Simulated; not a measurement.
# CuSe4SnV2, PBE with spin-orbit coupling: a self-consistent calculation at fixed positions

Program: an electronic-structure code (development build), plane waves with its own PAW datasets. The cell is a known structure type with other elements put in, at an estimated volume. It was generated, and needn't be a real material.

## Input

Lengths are in Å, energies in eV and positions fractional. Keys for the starting density, mixing and convergence are left out.

```yaml
crystal:
  lattice:
    - [0.0, 5.687718, 0.0]
    - [5.687718, 0.0, 0.0]
    - [2.843859, 2.843859, -5.677381]
  atoms:
    - { symbol: Cu, position: [0.0, 0.0, 0.0], spin: 1, spin_axis: [0.40874, 0.40874, -0.816] }
    - { symbol: Se, position: [0.3702, 0.3702, 0.7384] }
    - { symbol: Se, position: [0.6298, 0.1086, 0.2616] }
    - { symbol: Se, position: [0.8914, 0.8914, 0.7384] }
    - { symbol: Se, position: [0.1086, 0.6298, 0.2616] }
    - { symbol: Sn, position: [0.5, 0.5, 0.0] }
    - { symbol: V, position: [0.75, 0.25, 0.5], spin: 2, spin_axis: [0.40874, 0.40874, -0.816] }
    - { symbol: V, position: [0.25, 0.75, 0.5], spin: 2, spin_axis: [0.40874, 0.40874, -0.816] }
kpoints:
  mp_grid: { grid: [4, 4, 3], shift: [0.5, 0.5, 0.5] }
magnetization:
  noncollinear: true
  spin_orbit: true
scf:
  occupations: { method: fermi_dirac }
hamiltonian:
  pseudopotentials: { kind: paw_fr }
  xc: pbe
basis:
  ecutwfc: 420
```

## Result

- Free energy: -40355.3251 eV per cell, -5044.4156 eV per atom (its zero depends on the PAW datasets)
- Energy extrapolated to zero smearing: -40355.2441 eV per cell
- Valence electrons: 123
- k-points at the start of the run: 26
- Spin: spinor wavefunctions
- Total spin moment of the cell: about (3.6, 3.6, -0.3) μB

Electrons near each atom are the smooth valence density's integral over a sphere (radii in Å: Cu 1.40, Se 1.40, Sn 1.40, V 1.40). The spheres may overlap, only waves up to 11 Å⁻¹ are summed, and the values aren't ionic charges. The spin moments are the program's own, under a smooth weight round each atom that overlaps its neighbours', so an atom can show some of a neighbour's spin and they needn't add up to the total.

| Atom | Electrons | Spin moment (x, y, z), μB |
|---|---|---|
| Cu 1 | 18.58 | 0.01, 0.01, 0.00 |
| Se 2 | 15.26 | 0.00, 0.00, 0.00 |
| Se 3 | 15.26 | 0.00, 0.00, 0.00 |
| Se 4 | 15.26 | 0.00, 0.00, 0.00 |
| Se 5 | 15.26 | 0.00, 0.00, 0.00 |
| Sn 6 | 12.37 | 0.01, 0.01, 0.00 |
| V 7 | 12.22 | 1.43, 1.43, -0.11 |
| V 8 | 12.22 | 1.43, 1.43, -0.11 |

Long-wave Fourier components of the smooth valence density, as its integral over the cell times exp(-iG·r), in electrons:

| h k l | d, Å | Re | Im |
|---|---|---|---|
| 0 0 1 | 5.677 | 2.48 | 0.00 |
| 0 1 0 | 5.085 | 8.47 | 0.00 |
| 0 1 1 | 5.085 | 8.47 | 0.00 |
| 1 0 0 | 5.085 | 8.47 | 0.00 |
| 1 0 1 | 5.085 | 8.47 | 0.00 |
| 1 1 1 | 4.022 | 6.60 | 0.00 |
| 1 -1 0 | 4.022 | 6.60 | 0.00 |
| 1 1 0 | 3.282 | 41.6 | 45.8 |
| 1 1 2 | 3.282 | 41.6 | -45.8 |
| 1 -1 1 | 3.282 | 41.6 | 45.8 |
| 1 -1 -1 | 3.282 | 41.6 | -45.8 |
| 0 1 2 | 3.151 | 4.12 | 0.00 |
| 0 1 -1 | 3.151 | 4.12 | 0.00 |
| 1 0 2 | 3.151 | 4.12 | 0.00 |

This state isn't known to be the ground state.
